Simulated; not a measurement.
# CeIr2Si2, PBE with spin-orbit coupling: a self-consistent calculation at fixed positions

Program: an electronic-structure code (development build), plane waves with its own PAW datasets. The cell matches entry 1535978 of the Crystallography Open Database, at 1.036 times its volume per atom.

## Input

Lengths are in Å, energies in eV and positions fractional. Keys for the starting density, mixing and convergence are left out.

```yaml
crystal:
  lattice:
    - [0.0, 4.136156, 0.0]
    - [4.136156, 0.0, 0.0]
    - [2.068078, 2.068078, -5.144446]
  atoms:
    - { symbol: Ce, position: [0.0, 0.0, 0.0], spin: 1, spin_axis: [0.34947, 0.34947, -0.86933] }
    - { symbol: Ir, position: [0.75, 0.25, 0.5], spin: 1, spin_axis: [0.34947, 0.34947, -0.86933] }
    - { symbol: Ir, position: [0.25, 0.75, 0.5], spin: 1, spin_axis: [0.34947, 0.34947, -0.86933] }
    - { symbol: Si, position: [0.3758, 0.3758, 0.2484] }
    - { symbol: Si, position: [0.6242, 0.6242, 0.7516] }
kpoints:
  mp_grid: { grid: [5, 5, 4], shift: [0.5, 0.5, 0.5] }
magnetization:
  noncollinear: true
  spin_orbit: true
scf:
  occupations: { method: cold, width: 0.0323 }
hamiltonian:
  pseudopotentials: { kind: paw_fr }
  xc: pbe
basis:
  ecutwfc: 420
```

## Result

- Free energy: -31792.5630 eV per cell, -6358.5126 eV per atom (its zero depends on the PAW datasets)
- Energy extrapolated to zero smearing: -31792.5627 eV per cell
- Valence electrons: 54
- k-points at the start of the run: 30
- Spin: spinor wavefunctions
- Total spin moment of the cell: about (0.0, 0.0, -0.4) μB

Electrons near each atom are the smooth valence density's integral over a sphere (radii in Å: Ce 1.40, Ir 1.40, Si 1.40). The spheres may overlap, only waves up to 11 Å⁻¹ are summed, and the values aren't ionic charges. The spin moments are the program's own, under a smooth weight round each atom that overlaps its neighbours', so an atom can show some of a neighbour's spin and they needn't add up to the total.

| Atom | Electrons | Spin moment (x, y, z), μB |
|---|---|---|
| Ce 1 | 9.31 | 0.03, 0.03, -0.37 |
| Ir 2 | 16.15 | 0.00, 0.00, 0.01 |
| Ir 3 | 16.15 | 0.00, 0.00, 0.01 |
| Si 4 | 3.87 | 0.00, 0.00, 0.00 |
| Si 5 | 3.87 | 0.00, 0.00, 0.00 |

Long-wave Fourier components of the smooth valence density, as its integral over the cell times exp(-iG·r), in electrons:

| h k l | d, Å | Re | Im |
|---|---|---|---|
| 0 0 1 | 5.144 | -19.6 | 0.00 |
| 0 1 0 | 3.838 | 3.84 | 0.00 |
| 0 1 1 | 3.838 | 3.84 | 0.00 |
| 1 0 0 | 3.838 | 3.84 | 0.00 |
| 1 0 1 | 3.838 | 3.84 | 0.00 |
| 1 1 1 | 2.925 | -13.1 | 0.00 |
| 1 -1 0 | 2.925 | -13.1 | 0.00 |
| 0 1 2 | 2.640 | 4.50 | 0.00 |
| 0 1 -1 | 2.640 | 4.51 | 0.00 |
| 1 0 2 | 2.640 | 4.50 | 0.00 |
| 1 0 -1 | 2.640 | 4.51 | 0.00 |
| 0 0 2 | 2.572 | 18.6 | 0.00 |
| 1 1 0 | 2.542 | 19.7 | 0.00 |
| 1 1 2 | 2.542 | 19.7 | 0.00 |

This state isn't known to be the ground state. An open f shell has many self-consistent states, and a run often ends in a higher one.
